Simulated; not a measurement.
# B6, PBEsol: a self-consistent calculation at fixed positions

Program: an electronic-structure code (development build), plane waves with its own PAW datasets. The cell is a crystal's, with a point defect. It was generated, and needn't be a real material.

## Input

Lengths are in Å, energies in eV and positions fractional. Keys for the starting density, mixing and convergence are left out.

```yaml
crystal:
  lattice:
    - [4.135958, 0.007384, -0.0178]
    - [0.007384, 3.998503, 0.036282]
    - [-0.0178, 0.036282, 4.014745]
  atoms:
    - { symbol: B, position: [0.296437, 0.997722, 0.996465] }
    - { symbol: B, position: [0.005637, 0.297731, 0.008943] }
    - { symbol: B, position: [0.718382, 0.003661, 0.005274] }
    - { symbol: B, position: [0.001377, 0.691267, 0.995989] }
    - { symbol: B, position: [0.994444, 0.99246, 0.278525] }
    - { symbol: B, position: [0.996286, 0.987836, 0.69555] }
kpoints:
  mp_grid: { grid: [4, 5, 5], shift: [0.5, 0.5, 0.5] }
magnetization:
  spin_polarized: false
scf:
  occupations: { method: fermi_dirac }
  lower_state_search: "off"
hamiltonian:
  pseudopotentials: { kind: paw }
  xc: pbesol
basis:
  ecutwfc: 420
```

## Result

- Free energy: -911.7234 eV per cell, -151.9539 eV per atom (its zero depends on the PAW datasets)
- Energy extrapolated to zero smearing: -911.6603 eV per cell
- Valence electrons: 18
- k-points at the start of the run: 50
- Spin: not polarised

Electrons near each atom are the smooth valence density's integral over a sphere (radii in Å: B 1.15). The spheres may overlap, only waves up to 11 Å⁻¹ are summed, and the values aren't ionic charges.

| Atom | Electrons |
|---|---|
| B 1 | 3.47 |
| B 2 | 3.75 |
| B 3 | 3.66 |
| B 4 | 3.73 |
| B 5 | 3.84 |
| B 6 | 3.50 |

Long-wave Fourier components of the smooth valence density, as its integral over the cell times exp(-iG·r), in electrons:

| h k l | d, Å | Re | Im |
|---|---|---|---|
| 1 0 0 | 4.136 | 7.01 | 0.09 |
| 0 0 1 | 4.014 | 6.79 | -0.20 |
| 0 1 0 | 3.998 | 6.42 | 0.18 |
| 1 0 -1 | 2.893 | 1.32 | 0.13 |
| 1 1 0 | 2.880 | 1.13 | 0.29 |
| 1 -1 0 | 2.869 | 1.11 | 0.02 |
| 1 0 1 | 2.868 | 1.51 | -0.17 |
| 0 1 1 | 2.859 | 0.92 | -0.20 |
| 0 1 -1 | 2.807 | 1.21 | 0.02 |
| 1 -1 -1 | 2.356 | -1.63 | 0.18 |
| 1 1 1 | 2.348 | -1.45 | -0.08 |
| 1 1 -1 | 2.332 | -1.36 | 0.07 |
| 1 -1 1 | 2.313 | -1.20 | 0.01 |
| 2 0 0 | 2.068 | 1.57 | 0.12 |

This state isn't known to be the ground state.
